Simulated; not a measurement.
# NiO2H2, a composed functional: a self-consistent calculation at fixed positions

Program: an electronic-structure code (development build), plane waves with its own PAW datasets. The cell is strained, with displaced atoms. It was generated, and needn't be a real material.

## Input

Lengths are in Å, energies in eV and positions fractional. Keys for the starting density, mixing and convergence are left out.

```yaml
crystal:
  lattice:
    - [3.129649, 0.023554, 0.025607]
    - [-1.544426, 2.721608, -0.07495]
    - [0.037721, -0.105709, 4.750361]
  atoms:
    - { symbol: Ni, position: [0.993042, 0.0121, 0.999234], spin: 2.0 }
    - { symbol: O, position: [0.347307, 0.702399, 0.200003], spin: 0.0 }
    - { symbol: O, position: [0.686624, 0.383945, 0.798361], spin: 0.0 }
    - { symbol: H, position: [0.320647, 0.649926, 0.447932], spin: 0.0 }
    - { symbol: H, position: [0.709309, 0.361606, 0.53051], spin: 0.0 }
kpoints:
  mp_grid: { grid: [4, 4, 2], shift: [0, 0, 0] }
magnetization:
  spin_polarized: true
scf:
  occupations: { method: fermi_dirac }
hamiltonian:
  pseudopotentials: { kind: paw }
  xc: { preset: r2scan0, exx: 0.078 }
basis:
  ecutwfc: 500
```

## Result

The hybrid ran on the mesh above. Its free energy and density were then corrected to a 7×7×4 mesh, by adding the change that an r2SCAN run showed between the two meshes.

- Free energy: -7011.7012 eV per cell, -1402.3402 eV per atom (its zero depends on the PAW datasets)
- Valence electrons: 32
- k-points at the start of the run: 20
- Spin: collinear
- Total spin moment of the cell: about 2.0 μB

Electrons near each atom are the smooth valence density's integral over a sphere (radii in Å: Ni 1.38, O 0.95, H 0.66). The spheres may overlap, only waves up to 11 Å⁻¹ are summed, and the values aren't ionic charges. The spin moments are the program's own, from other spheres that don't overlap.

| Atom | Electrons | Spin moment, μB |
|---|---|---|
| Ni 1 | 17.75 | 1.66 |
| O 2 | 5.74 | 0.09 |
| O 3 | 5.69 | 0.10 |
| H 4 | 0.64 | 0.00 |
| H 5 | 0.57 | 0.00 |

Long-wave Fourier components of the smooth valence density, as its integral over the cell times exp(-iG·r), in electrons:

| h k l | d, Å | Re | Im |
|---|---|---|---|
| 0 0 1 | 4.746 | 17.6 | 0.01 |
| 1 0 0 | 2.733 | 8.53 | 1.01 |
| 0 1 0 | 2.731 | 7.93 | 0.26 |
| 1 -1 0 | 2.697 | 8.34 | 0.91 |
| 0 1 -1 | 2.415 | 5.26 | 0.98 |
| 1 -1 1 | 2.383 | 17.5 | 2.37 |
| 1 0 -1 | 2.377 | 17.4 | -0.18 |
| 0 0 2 | 2.373 | 6.34 | 0.13 |
| 1 0 1 | 2.361 | 4.72 | 1.31 |
| 0 1 1 | 2.322 | 16.7 | -2.04 |
| 1 -1 -1 | 2.309 | 4.84 | 0.20 |
| 0 1 -2 | 1.833 | 9.48 | -0.77 |
| 1 -1 2 | 1.815 | 13.7 | 2.00 |
| 1 0 -2 | 1.799 | 13.8 | -0.10 |

This state isn't known to be the ground state.
